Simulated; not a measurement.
# Si2O6Na4, PBE: a self-consistent calculation at fixed positions

Program: an electronic-structure code (development build), plane waves with its own PAW datasets. The cell matches entry 2310858 of the Crystallography Open Database, at 1.000 times its volume per atom.

## Input

Lengths are in Å, energies in eV and positions fractional. Keys for the starting density, mixing and convergence are left out.

```yaml
crystal:
  lattice:
    - [0.0, 6.019749, 0.0]
    - [5.214782, -3.009874, 0.0]
    - [0.0, 0.0, -4.809799]
  atoms:
    - { symbol: Si, position: [0.166, 0.0, 0.437] }
    - { symbol: Si, position: [0.834, 0.0, 0.937] }
    - { symbol: O, position: [0.416, 0.26, 0.5] }
    - { symbol: O, position: [0.584, 0.74, 0.0] }
    - { symbol: O, position: [0.156, 0.74, 0.5] }
    - { symbol: O, position: [0.844, 0.26, 0.0] }
    - { symbol: Na, position: [0.505, 0.332, 0.0] }
    - { symbol: Na, position: [0.495, 0.668, 0.5] }
    - { symbol: Na, position: [0.173, 0.668, 0.0] }
    - { symbol: Na, position: [0.827, 0.332, 0.5] }
    - { symbol: O, position: [0.077, 0.0, 0.105] }
    - { symbol: O, position: [0.923, 0.0, 0.605] }
kpoints:
  mp_grid: { grid: [4, 4, 4], shift: [0.0, 0.0, 0.0] }
magnetization:
  spin_polarized: false
scf:
  occupations: { method: fermi_dirac }
  lower_state_search: "off"
hamiltonian:
  pseudopotentials: { kind: paw }
  xc: pbe
basis:
  ecutwfc: 420
```

## Result

- Free energy: -10634.7699 eV per cell, -886.2308 eV per atom (its zero depends on the PAW datasets)
- Energy extrapolated to zero smearing: -10634.7699 eV per cell
- Valence electrons: 80
- k-points at the start of the run: 21
- Spin: not polarised

Electrons near each atom are the smooth valence density's integral over a sphere (radii in Å: Si 1.40, O 0.95, Na 1.40). The spheres may overlap, only waves up to 11 Å⁻¹ are summed, and the values aren't ionic charges.

| Atom | Electrons |
|---|---|
| Si 1 | 7.51 |
| Si 2 | 7.51 |
| O 3 | 5.86 |
| O 4 | 5.86 |
| O 5 | 5.86 |
| O 6 | 5.86 |
| Na 7 | 8.46 |
| Na 8 | 8.46 |
| Na 9 | 8.46 |
| Na 10 | 8.46 |
| O 11 | 5.95 |
| O 12 | 5.95 |

Long-wave Fourier components of the smooth valence density, as its integral over the cell times exp(-iG·r), in electrons:

| h k l | d, Å | Re | Im |
|---|---|---|---|
| 0 1 0 | 5.215 | -1.03 | 0.00 |
| 1 -1 0 | 5.214 | 0.37 | 0.00 |
| 1 0 0 | 5.214 | 0.37 | 0.00 |
| 1 -1 1 | 3.535 | -3.74 | -0.10 |
| 1 -1 -1 | 3.535 | 3.74 | -0.10 |
| 1 0 1 | 3.535 | -3.74 | -0.10 |
| 1 0 -1 | 3.535 | 3.74 | -0.10 |
| 1 -2 0 | 3.010 | 26.5 | 0.00 |
| 1 1 0 | 3.010 | 26.5 | 0.00 |
| 2 -1 0 | 3.010 | -24.2 | 0.00 |
| 0 2 0 | 2.607 | -20.3 | 0.00 |
| 2 -2 0 | 2.607 | 10.5 | 0.00 |
| 2 0 0 | 2.607 | 10.5 | 0.00 |
| 1 -2 1 | 2.552 | -2.61 | 6.71 |

This state isn't known to be the ground state.
